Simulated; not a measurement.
# S4CdIn2, PBE: a self-consistent calculation at fixed positions

Program: an electronic-structure code (development build), plane waves with its own PAW datasets. The cell is a known structure type with other elements put in, then strained and with its atoms displaced. It was generated, and needn't be a real material.

## Input

Lengths are in Å, energies in eV and positions fractional. Keys for the starting density, mixing and convergence are left out.

```yaml
crystal:
  lattice:
    - [0.003391, 5.910032, -0.006041]
    - [5.90578, 0.003391, 0.005002]
    - [2.949947, 2.962314, -5.485592]
  atoms:
    - { symbol: S, position: [0.38747, 0.375239, 0.73248] }
    - { symbol: S, position: [0.611696, 0.080354, 0.28763] }
    - { symbol: S, position: [0.892712, 0.877585, 0.733939] }
    - { symbol: S, position: [0.126618, 0.624676, 0.2617] }
    - { symbol: Cd, position: [0.483145, 0.501869, 0.013603] }
    - { symbol: In, position: [0.721696, 0.229787, 0.508771] }
    - { symbol: In, position: [0.969318, 0.010931, 0.010762] }
kpoints:
  mp_grid: { grid: [4, 4, 4], shift: [0.5, 0.5, 0.0] }
magnetization:
  spin_polarized: false
scf:
  occupations: { method: fermi_dirac }
  lower_state_search: "off"
hamiltonian:
  pseudopotentials: { kind: paw }
  xc: pbe
basis:
  ecutwfc: 420
```

## Result

- Free energy: -23062.0101 eV per cell, -3294.5729 eV per atom (its zero depends on the PAW datasets)
- Energy extrapolated to zero smearing: -23062.0100 eV per cell
- Valence electrons: 70
- k-points at the start of the run: 32
- Spin: not polarised

Electrons near each atom are the smooth valence density's integral over a sphere (radii in Å: S 1.32, Cd 1.40, In 1.40). The spheres may overlap, only waves up to 11 Å⁻¹ are summed, and the values aren't ionic charges.

| Atom | Electrons |
|---|---|
| S 1 | 5.33 |
| S 2 | 5.40 |
| S 3 | 5.27 |
| S 4 | 5.26 |
| Cd 5 | 18.71 |
| In 6 | 11.59 |
| In 7 | 11.45 |

Long-wave Fourier components of the smooth valence density, as the integral over the cell of the density times exp(-iG·r), in electrons:

| h k l | d, Å | Re | Im |
|---|---|---|---|
| 0 0 1 | 5.485 | 14.8 | -1.51 |
| 1 0 1 | 5.207 | -5.26 | -9.48 |
| 0 1 0 | 5.204 | -4.65 | -9.77 |
| 1 0 0 | 5.199 | -8.85 | 9.89 |
| 0 1 1 | 5.196 | -7.03 | 10.3 |
| 1 1 1 | 4.180 | 16.0 | -1.49 |
| 1 -1 0 | 4.175 | 15.4 | 3.97 |
| 1 -1 1 | 3.326 | 31.9 | 14.1 |
| 1 1 2 | 3.325 | 30.3 | -12.0 |
| 1 1 0 | 3.324 | 29.7 | 17.1 |
| 1 -1 -1 | 3.318 | 28.9 | -6.01 |
| 1 0 2 | 3.112 | -7.24 | 8.69 |
| 0 1 -1 | 3.111 | -8.45 | 7.07 |
| 1 0 -1 | 3.107 | -3.77 | -8.46 |

This state isn't known to be the ground state.
